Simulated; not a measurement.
# Sb6Rh2, r2SCAN with spin-orbit coupling: a self-consistent calculation at fixed positions

Program: an electronic-structure code (development build), plane waves with its own PAW datasets. The cell is a known structure type with other elements put in, then strained and with its atoms displaced. It was generated, and needn't be a real material.

## Input

Lengths are in Å, energies in eV and positions fractional. Keys for the starting density, mixing and convergence are left out.

```yaml
crystal:
  lattice:
    - [3.019714, -2.122093, -5.496652]
    - [0.069858, 3.621998, -5.448057]
    - [4.068558, 2.139534, 5.41614]
  atoms:
    - { symbol: Sb, position: [0.892127, 0.576864, 0.731826] }
    - { symbol: Sb, position: [0.259338, 0.924904, 0.758578] }
    - { symbol: Sb, position: [0.583694, 0.25672, 0.746389] }
    - { symbol: Sb, position: [0.071731, 0.41624, 0.242281] }
    - { symbol: Sb, position: [0.726747, 0.092435, 0.247459] }
    - { symbol: Sb, position: [0.436036, 0.749649, 0.256765] }
    - { symbol: Rh, position: [0.000598, 0.988943, 0.998347] }
    - { symbol: Rh, position: [0.504006, 0.50506, 0.517912] }
kpoints:
  mp_grid: { grid: [4, 4, 3], shift: [0.0, 0.5, 0.0] }
magnetization:
  noncollinear: true
  spin_orbit: true
scf:
  occupations: { method: fermi_dirac }
hamiltonian:
  pseudopotentials: { kind: paw_fr }
  xc: r2scan
basis:
  ecutwfc: 500
```

## Result

- Free energy: -51746.4310 eV per cell, -6468.3039 eV per atom (its zero depends on the PAW datasets)
- Energy extrapolated to zero smearing: -51746.3358 eV per cell
- Valence electrons: 124
- k-points at the start of the run: 24
- Spin: spinor wavefunctions, with every site's spin moment under 0.01 μB

Electrons near each atom are the smooth valence density's integral over a sphere (radii in Å: Sb 1.40, Rh 1.40). The spheres may overlap, only waves up to 11 Å⁻¹ are summed, and the values aren't ionic charges.

| Atom | Electrons |
|---|---|
| Sb 1 | 13.02 |
| Sb 2 | 12.98 |
| Sb 3 | 13.01 |
| Sb 4 | 12.93 |
| Sb 5 | 12.95 |
| Sb 6 | 12.95 |
| Rh 7 | 16.35 |
| Rh 8 | 16.59 |

Long-wave Fourier components of the smooth valence density, as the integral over the cell of the density times exp(-iG·r), in electrons:

| h k l | d, Å | Re | Im |
|---|---|---|---|
| 0 0 1 | 6.007 | -0.67 | 1.77 |
| 1 1 -1 | 5.456 | -1.40 | -1.77 |
| 1 0 0 | 5.397 | -3.81 | 3.91 |
| 0 1 0 | 5.353 | -0.84 | -0.13 |
| 1 1 0 | 4.850 | 25.5 | -4.09 |
| 1 0 -1 | 4.798 | 27.7 | -0.65 |
| 0 1 -1 | 4.737 | 28.9 | 1.03 |
| 1 1 -2 | 3.534 | 24.1 | 2.45 |
| 1 0 1 | 3.521 | 24.6 | -2.69 |
| 0 1 1 | 3.521 | 25.6 | -1.62 |
| 2 1 -1 | 3.310 | -4.32 | 0.23 |
| 1 2 -1 | 3.270 | -5.78 | 2.43 |
| 1 -1 0 | 3.228 | -5.09 | -2.33 |
| 1 1 1 | 3.059 | 2.25 | 4.07 |

This state isn't known to be the ground state.
